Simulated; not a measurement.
# Ru3Zr3Si3, PBE: a self-consistent calculation at fixed positions

Program: an electronic-structure code (development build), plane waves with its own PAW datasets. The cell is disordered. It was generated, and needn't be a real material.

## Input

Lengths are in Å, energies in eV and positions fractional. Keys for the starting density, mixing and convergence are left out.

```yaml
crystal:
  lattice:
    - [4.966305, 0.453873, 0.152947]
    - [-0.663008, 6.418159, -0.65305]
    - [-0.443105, 0.171145, 4.968406]
  atoms:
    - { symbol: Ru, position: [0.765548, 0.700742, 0.115747] }
    - { symbol: Ru, position: [0.263619, 0.812925, 0.047349] }
    - { symbol: Ru, position: [0.108577, 0.022384, 0.478253] }
    - { symbol: Zr, position: [0.007453, 0.297059, 0.069487] }
    - { symbol: Zr, position: [0.623303, 0.017643, 0.735951] }
    - { symbol: Zr, position: [0.768507, 0.464638, 0.569827] }
    - { symbol: Si, position: [0.274843, 0.361723, 0.648985] }
    - { symbol: Si, position: [0.340448, 0.690586, 0.56125] }
    - { symbol: Si, position: [0.511438, 0.238505, 0.169539] }
kpoints:
  mp_grid: { grid: [4, 3, 4], shift: [0.5, 0.0, 0.0] }
magnetization:
  spin_polarized: false
scf:
  occupations: { method: fermi_dirac }
  lower_state_search: "off"
hamiltonian:
  pseudopotentials: { kind: paw }
  xc: pbe
basis:
  ecutwfc: 420
```

## Result

- Free energy: -32094.0542 eV per cell, -3566.0060 eV per atom (its zero depends on the PAW datasets)
- Energy extrapolated to zero smearing: -32093.9151 eV per cell
- Valence electrons: 96
- k-points at the start of the run: 24
- Spin: not polarised

Electrons near each atom are the smooth valence density's integral over a sphere (radii in Å: Ru 1.40, Zr 1.40, Si 1.40). The spheres may overlap, only waves up to 11 Å⁻¹ are summed, and the values aren't ionic charges.

| Atom | Electrons |
|---|---|
| Ru 1 | 14.98 |
| Ru 2 | 15.04 |
| Ru 3 | 15.20 |
| Zr 4 | 10.30 |
| Zr 5 | 10.19 |
| Zr 6 | 10.31 |
| Si 7 | 3.87 |
| Si 8 | 3.69 |
| Si 9 | 3.50 |

Long-wave Fourier components of the smooth valence density, as its integral over the cell times exp(-iG·r), in electrons:

| h k l | d, Å | Re | Im |
|---|---|---|---|
| 0 1 0 | 6.474 | 9.58 | 9.10 |
| 1 0 0 | 4.981 | 9.70 | 2.05 |
| 0 0 1 | 4.975 | 5.97 | -4.59 |
| 0 1 -1 | 4.061 | -12.1 | 10.2 |
| 1 -1 0 | 3.982 | -0.62 | -8.83 |
| 1 1 0 | 3.914 | 0.97 | -22.6 |
| 0 1 1 | 3.838 | 3.31 | 16.9 |
| 1 0 -1 | 3.622 | 0.63 | 8.36 |
| 1 0 1 | 3.426 | -5.16 | -8.41 |
| 0 2 0 | 3.237 | -1.49 | 3.68 |
| 1 1 -1 | 3.201 | -0.47 | 1.53 |
| 1 -1 -1 | 3.123 | -5.07 | 16.6 |
| 1 -1 1 | 3.096 | -14.8 | -1.10 |
| 1 1 1 | 2.965 | -15.5 | 1.45 |

This state isn't known to be the ground state.
